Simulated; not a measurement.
# Fe12Sn4, a composed functional: a self-consistent calculation at fixed positions

Program: an electronic-structure code (development build), plane waves with its own PAW datasets. The cell is a known structure type with other elements put in, at an estimated volume. It was generated, and needn't be a real material.

## Input

Lengths are in Å, energies in eV and positions fractional. Keys for the starting density, mixing and convergence are left out.

```yaml
crystal:
  lattice:
    - [5.84735, 0.0, 0.0]
    - [0.0, 7.790109, 0.0]
    - [0.0, 0.0, 5.201796]
  atoms:
    - { symbol: Fe, position: [0.19054, 0.05722, 0.33137] }
    - { symbol: Fe, position: [0.30946, 0.94278, 0.83137] }
    - { symbol: Fe, position: [0.69054, 0.44278, 0.16863] }
    - { symbol: Fe, position: [0.80946, 0.55722, 0.66863] }
    - { symbol: Fe, position: [0.80946, 0.94278, 0.66863] }
    - { symbol: Fe, position: [0.69054, 0.05722, 0.16863] }
    - { symbol: Fe, position: [0.30946, 0.55722, 0.83137] }
    - { symbol: Fe, position: [0.19054, 0.44278, 0.33137] }
    - { symbol: Fe, position: [0.03453, 0.25, 0.83714] }
    - { symbol: Fe, position: [0.46547, 0.75, 0.33714] }
    - { symbol: Fe, position: [0.53453, 0.25, 0.66286] }
    - { symbol: Fe, position: [0.96547, 0.75, 0.16286] }
    - { symbol: Sn, position: [0.90599, 0.25, 0.44807] }
    - { symbol: Sn, position: [0.59401, 0.75, 0.94807] }
    - { symbol: Sn, position: [0.40599, 0.25, 0.05193] }
    - { symbol: Sn, position: [0.09401, 0.75, 0.55193] }
kpoints:
  mp_grid: { grid: [3, 3, 4], shift: [0.5, 0.0, 0.0] }
magnetization:
  spin_polarized: false
scf:
  occupations: { method: methfessel_paxton, width: 0.0115 }
  lower_state_search: "off"
hamiltonian:
  pseudopotentials: { kind: paw }
  xc:
    exchange: { pbe: { weight: 1.0, kappa: 1.206, mu: 0.229 } }
    correlation: { pbe: { weight: 1.0, beta: 0.0473 } }
basis:
  ecutwfc: 420
```

## Result

- Free energy: -78064.5388 eV per cell, -4879.0337 eV per atom (its zero depends on the PAW datasets)
- Energy extrapolated to zero smearing: -78064.5388 eV per cell
- Valence electrons: 248
- k-points at the start of the run: 12
- Spin: not polarised

Electrons near each atom are the smooth valence density's integral over a sphere (radii in Å: Fe 1.40, Sn 1.40). The spheres may overlap, only waves up to 11 Å⁻¹ are summed, and the values aren't ionic charges.

| Atom | Electrons |
|---|---|
| Fe 1 | 15.70 |
| Fe 2 | 15.70 |
| Fe 3 | 15.70 |
| Fe 4 | 15.70 |
| Fe 5 | 15.70 |
| Fe 6 | 15.70 |
| Fe 7 | 15.70 |
| Fe 8 | 15.70 |
| Fe 9 | 15.79 |
| Fe 10 | 15.79 |
| Fe 11 | 15.79 |
| Fe 12 | 15.79 |
| Sn 13 | 13.17 |
| Sn 14 | 13.17 |
| Sn 15 | 13.17 |
| Sn 16 | 13.17 |

Long-wave Fourier components of the smooth valence density, as the integral over the cell of the density times exp(-iG·r), in electrons:

| h k l | d, Å | Re | Im |
|---|---|---|---|
| 0 1 1 | 4.326 | -0.47 | 0.00 |
| 0 1 -1 | 4.326 | 0.47 | 0.00 |
| 0 2 0 | 3.895 | -13.4 | 0.00 |
| 1 0 1 | 3.886 | -23.3 | 0.00 |
| 1 0 -1 | 3.886 | -23.3 | 0.00 |
| 1 1 1 | 3.478 | -9.03 | 0.00 |
| 1 1 -1 | 3.478 | -9.03 | 0.00 |
| 1 -1 1 | 3.478 | 9.03 | 0.00 |
| 1 -1 -1 | 3.478 | 9.03 | 0.00 |
| 2 0 0 | 2.924 | -12.9 | 0.00 |
| 1 2 1 | 2.751 | -9.84 | 0.00 |
| 1 2 -1 | 2.751 | -9.84 | 0.00 |
| 1 -2 1 | 2.751 | -9.84 | 0.00 |
| 1 -2 -1 | 2.751 | -9.84 | 0.00 |

This state isn't known to be the ground state. Spin polarisation was switched off, and a magnetic state may lie much lower.
